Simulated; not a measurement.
# BeRh, LDA with spin-orbit coupling: a self-consistent calculation at fixed positions

Program: an electronic-structure code (development build), plane waves with its own PAW datasets. The cell is a known structure type with other elements put in, at an estimated volume. It was generated, and needn't be a real material.

## Input

Lengths are in Å, energies in eV and positions fractional. Keys for the starting density, mixing and convergence are left out.

```yaml
crystal:
  lattice:
    - [2.778097, 0.0, 0.0]
    - [0.0, 2.778097, 0.0]
    - [0.0, 0.0, 2.778097]
  atoms:
    - { symbol: Be, position: [0.0, 0.0, 0.0] }
    - { symbol: Rh, position: [0.5, 0.5, 0.5] }
kpoints:
  mp_grid: { grid: [6, 6, 6], shift: [0.5, 0.5, 0.5] }
magnetization:
  noncollinear: true
  spin_orbit: true
scf:
  occupations: { method: cold, width: 0.0442 }
hamiltonian:
  pseudopotentials: { kind: paw_fr }
  xc: lda
basis:
  ecutwfc: 420
```

## Result

- Free energy: -6369.7950 eV per cell, -3184.8975 eV per atom (its zero depends on the PAW datasets)
- Energy extrapolated to zero smearing: -6369.7944 eV per cell
- Valence electrons: 19
- k-points at the start of the run: 10
- Spin: spinor wavefunctions, with every site's spin moment under 0.01 μB

Electrons near each atom are the smooth valence density's integral over a sphere (radii in Å: Be 1.31, Rh 1.40). The spheres may overlap, only waves up to 11 Å⁻¹ are summed, and the values aren't ionic charges.

| Atom | Electrons |
|---|---|
| Be 1 | 2.42 |
| Rh 2 | 16.54 |

Long-wave Fourier components of the smooth valence density, as its integral over the cell times exp(-iG·r), in electrons:

| h k l | d, Å | Re | Im |
|---|---|---|---|
| 0 0 1 | 2.778 | -9.49 | 0.00 |
| 0 1 0 | 2.778 | -9.49 | 0.00 |
| 1 0 0 | 2.778 | -9.49 | 0.00 |
| 0 1 1 | 1.964 | 6.47 | 0.00 |
| 0 1 -1 | 1.964 | 6.47 | 0.00 |
| 1 0 1 | 1.964 | 6.47 | 0.00 |
| 1 0 -1 | 1.964 | 6.47 | 0.00 |
| 1 1 0 | 1.964 | 6.47 | 0.00 |
| 1 -1 0 | 1.964 | 6.47 | 0.00 |
| 1 1 1 | 1.604 | -4.50 | 0.00 |
| 1 1 -1 | 1.604 | -4.50 | 0.00 |
| 1 -1 1 | 1.604 | -4.50 | 0.00 |
| 1 -1 -1 | 1.604 | -4.50 | 0.00 |
| 0 0 2 | 1.389 | 2.96 | 0.00 |

This state isn't known to be the ground state.
